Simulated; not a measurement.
# Li2Co2F8, PBEsol: a self-consistent calculation at fixed positions

Program: an electronic-structure code (development build), plane waves with its own PAW datasets. The cell is strained, with displaced atoms. It was generated, and needn't be a real material.

## Input

Lengths are in Å, energies in eV and positions fractional. Keys for the starting density, mixing and convergence are left out.

```yaml
crystal:
  lattice:
    - [5.367123, -0.001758, -0.012373]
    - [-0.001505, 4.639802, 0.016787]
    - [-2.246398, 0.018973, 5.090307]
  atoms:
    - { symbol: Li, position: [0.505328, 0.499543, 0.998248] }
    - { symbol: Li, position: [0.510651, 0.008062, 0.505164] }
    - { symbol: Co, position: [0.997027, 0.994166, 0.007181] }
    - { symbol: Co, position: [0.993081, 0.504305, 0.504366] }
    - { symbol: F, position: [0.858338, 0.794584, 0.668193] }
    - { symbol: F, position: [0.14355, 0.300561, 0.837424] }
    - { symbol: F, position: [0.147592, 0.194342, 0.332857] }
    - { symbol: F, position: [0.850822, 0.717578, 0.177821] }
    - { symbol: F, position: [0.331931, 0.690503, 0.625182] }
    - { symbol: F, position: [0.672656, 0.190492, 0.877878] }
    - { symbol: F, position: [0.674819, 0.313265, 0.365103] }
    - { symbol: F, position: [0.31709, 0.816733, 0.108765] }
kpoints:
  mp_grid: { grid: [4, 4, 4], shift: [0.0, 0.5, 0.0] }
magnetization:
  spin_polarized: false
scf:
  occupations: { method: fermi_dirac, width: 0.0107 }
  lower_state_search: "off"
hamiltonian:
  pseudopotentials: { kind: paw }
  xc: pbesol
basis:
  ecutwfc: 420
```

## Result

- Free energy: -16998.2542 eV per cell, -1416.5212 eV per atom (its zero depends on the PAW datasets)
- Energy extrapolated to zero smearing: -16998.2539 eV per cell
- Valence electrons: 96
- k-points at the start of the run: 32
- Spin: not polarised

Electrons near each atom are the smooth valence density's integral over a sphere (radii in Å: Li 1.40, Co 1.39, F 0.96). The spheres may overlap, only waves up to 11 Å⁻¹ are summed, and the values aren't ionic charges.

| Atom | Electrons |
|---|---|
| Li 1 | 3.47 |
| Li 2 | 3.40 |
| Co 3 | 17.58 |
| Co 4 | 17.40 |
| F 5 | 6.67 |
| F 6 | 6.65 |
| F 7 | 6.65 |
| F 8 | 6.67 |
| F 9 | 6.68 |
| F 10 | 6.70 |
| F 11 | 6.71 |
| F 12 | 6.71 |

Long-wave Fourier components of the smooth valence density, as its integral over the cell times exp(-iG·r), in electrons:

| h k l | d, Å | Re | Im |
|---|---|---|---|
| 0 0 1 | 5.085 | 0.63 | -0.28 |
| 1 0 0 | 4.905 | 28.5 | 1.05 |
| 0 1 0 | 4.640 | 0.78 | 1.06 |
| 1 0 -1 | 4.579 | -0.92 | -0.29 |
| 0 1 1 | 3.440 | 24.9 | -1.83 |
| 0 1 -1 | 3.415 | 25.8 | 1.28 |
| 1 1 0 | 3.375 | 2.21 | 0.68 |
| 1 -1 0 | 3.367 | -1.21 | -1.81 |
| 1 -1 -1 | 3.266 | 34.2 | 2.79 |
| 1 1 -1 | 3.252 | 34.3 | 1.94 |
| 1 0 1 | 2.978 | 0.46 | -1.41 |
| 1 0 -2 | 2.761 | 17.6 | 0.31 |
| 2 0 -1 | 2.674 | -0.03 | -2.45 |
| 0 0 2 | 2.542 | 16.3 | -1.11 |

This state isn't known to be the ground state.
